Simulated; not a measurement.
# Cu2Si2Gd2, a composed functional: a self-consistent calculation at fixed positions

Program: an electronic-structure code (development build), plane waves with its own PAW datasets. The cell is a known structure type with other elements put in, then strained and with its atoms displaced. It was generated, and needn't be a real material.

## Input

Lengths are in Å, energies in eV and positions fractional. Keys for the starting density, mixing and convergence are left out.

```yaml
crystal:
  lattice:
    - [2.047335, 3.51784, 0.007662]
    - [-2.115633, 3.557272, -0.016552]
    - [0.043312, -0.009182, 7.522737]
  atoms:
    - { symbol: Cu, position: [0.312748, 0.298488, 0.259016], spin: 1.0 }
    - { symbol: Cu, position: [0.658306, 0.668787, 0.745092], spin: 1.0 }
    - { symbol: Si, position: [0.373222, 0.290748, 0.758765], spin: 0.0 }
    - { symbol: Si, position: [0.69008, 0.682026, 0.258912], spin: 0.0 }
    - { symbol: Gd, position: [0.012607, 0.007099, 0.984457], spin: 7.0 }
    - { symbol: Gd, position: [0.009688, 0.994685, 0.50039], spin: 7.0 }
kpoints:
  mp_grid: { grid: [3, 3, 1], shift: [0, 0, 0] }
magnetization:
  spin_polarized: true
scf:
  occupations: { method: cold, width: 0.0226 }
hamiltonian:
  pseudopotentials: { kind: paw }
  xc:
    exchange: pbe
    correlation: pbe
    exx: { coeff: 0.359, omega: 0.188 }
basis:
  ecutwfc: 420
```

## Result

The hybrid ran on the mesh above. Its free energy and density were then corrected to a 5×5×3 mesh, by adding the change that a PBE run showed between the two meshes.

- Free energy: -33196.6562 eV per cell, -5532.7760 eV per atom (its zero depends on the PAW datasets)
- Valence electrons: 82
- k-points at the start of the run: 5
- Spin: collinear
- Total spin moment of the cell: about 14.4 μB

Electrons near each atom are the smooth valence density's integral over a sphere (radii in Å: Cu 1.40, Si 1.40, Gd 1.40). The spheres may overlap, only waves up to 11 Å⁻¹ are summed, and the values aren't ionic charges. The spin moments are the program's own, from other spheres that don't overlap.

| Atom | Electrons | Spin moment, μB |
|---|---|---|
| Cu 1 | 18.91 | 0.04 |
| Cu 2 | 18.92 | 0.05 |
| Si 3 | 3.62 | -0.03 |
| Si 4 | 3.57 | -0.03 |
| Gd 5 | 15.67 | 7.14 |
| Gd 6 | 15.71 | 7.13 |

Long-wave Fourier components of the smooth valence density, as its integral over the cell times exp(-iG·r), in electrons:

| h k l | d, Å | Re | Im |
|---|---|---|---|
| 0 0 1 | 7.522 | -1.67 | 1.63 |
| 0 0 2 | 3.761 | -11.1 | 3.60 |
| 0 1 0 | 3.618 | 10.4 | -1.54 |
| 1 0 0 | 3.558 | 7.24 | -2.63 |
| 1 1 0 | 3.537 | 2.18 | -5.33 |
| 0 1 -1 | 3.275 | 25.4 | 0.90 |
| 0 1 1 | 3.246 | -24.5 | -2.14 |
| 1 0 1 | 3.227 | -23.8 | -1.75 |
| 1 0 -1 | 3.205 | 24.7 | 1.87 |
| 1 1 -1 | 3.204 | -20.3 | -6.88 |
| 1 1 1 | 3.198 | 21.7 | 4.78 |
| 0 1 -2 | 2.622 | 26.9 | -0.60 |
| 1 0 2 | 2.596 | 33.3 | 1.18 |
| 0 1 2 | 2.593 | 31.1 | 2.61 |

This state isn't known to be the ground state.
